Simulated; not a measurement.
# NaS, HSE06: a self-consistent calculation at fixed positions

Program: an electronic-structure code (development build), plane waves with its own PAW datasets. The cell is a known structure type with other elements put in, at an estimated volume. It was generated, and needn't be a real material.

## Input

Lengths are in Å, energies in eV and positions fractional. Keys for the starting density, mixing and convergence are left out.

```yaml
crystal:
  lattice:
    - [0.0, 2.765862, 2.765862]
    - [2.765862, 0.0, 2.765862]
    - [2.765862, 2.765862, 0.0]
  atoms:
    - { symbol: Na, position: [0.0, 0.0, 0.0] }
    - { symbol: S, position: [0.25, 0.25, 0.25] }
kpoints:
  mp_grid: { grid: [3, 3, 3], shift: [0, 0, 0] }
magnetization:
  spin_polarized: false
scf:
  occupations: { method: fermi_dirac }
hamiltonian:
  pseudopotentials: { kind: paw }
  xc: hse06
basis:
  ecutwfc: 420
```

## Result

The hybrid ran on the mesh above. Its free energy and density were then corrected to a 6×6×6 mesh, by adding the change that a PBE run showed between the two meshes.

- Free energy: -2388.2346 eV per cell, -1194.1173 eV per atom (its zero depends on the PAW datasets)
- Valence electrons: 15
- k-points at the start of the run: 4
- Spin: not polarised

Electrons near each atom are the smooth valence density's integral over a sphere (radii in Å: Na 1.40, S 1.32). The spheres may overlap, only waves up to 11 Å⁻¹ are summed, and the values aren't ionic charges.

| Atom | Electrons |
|---|---|
| Na 1 | 8.78 |
| S 2 | 5.18 |

Long-wave Fourier components of the smooth valence density, as its integral over the cell times exp(-iG·r), in electrons:

| h k l | d, Å | Re | Im |
|---|---|---|---|
| 0 0 1 | 3.194 | 6.81 | -2.92 |
| 0 1 0 | 3.194 | 6.81 | -2.92 |
| 1 0 0 | 3.194 | 6.81 | -2.92 |
| 1 1 1 | 3.194 | 6.81 | 2.92 |
| 0 1 1 | 2.766 | 4.23 | 0.00 |
| 1 0 1 | 2.766 | 4.23 | 0.00 |
| 1 1 0 | 2.766 | 4.23 | 0.00 |
| 0 1 -1 | 1.956 | 5.94 | 0.00 |
| 1 0 -1 | 1.956 | 5.94 | 0.00 |
| 1 1 2 | 1.956 | 5.94 | 0.00 |
| 1 2 1 | 1.956 | 5.94 | 0.00 |
| 1 -1 0 | 1.956 | 5.94 | 0.00 |
| 2 1 1 | 1.956 | 5.94 | 0.00 |
| 0 1 2 | 1.668 | 4.53 | 0.20 |

This state isn't known to be the ground state.
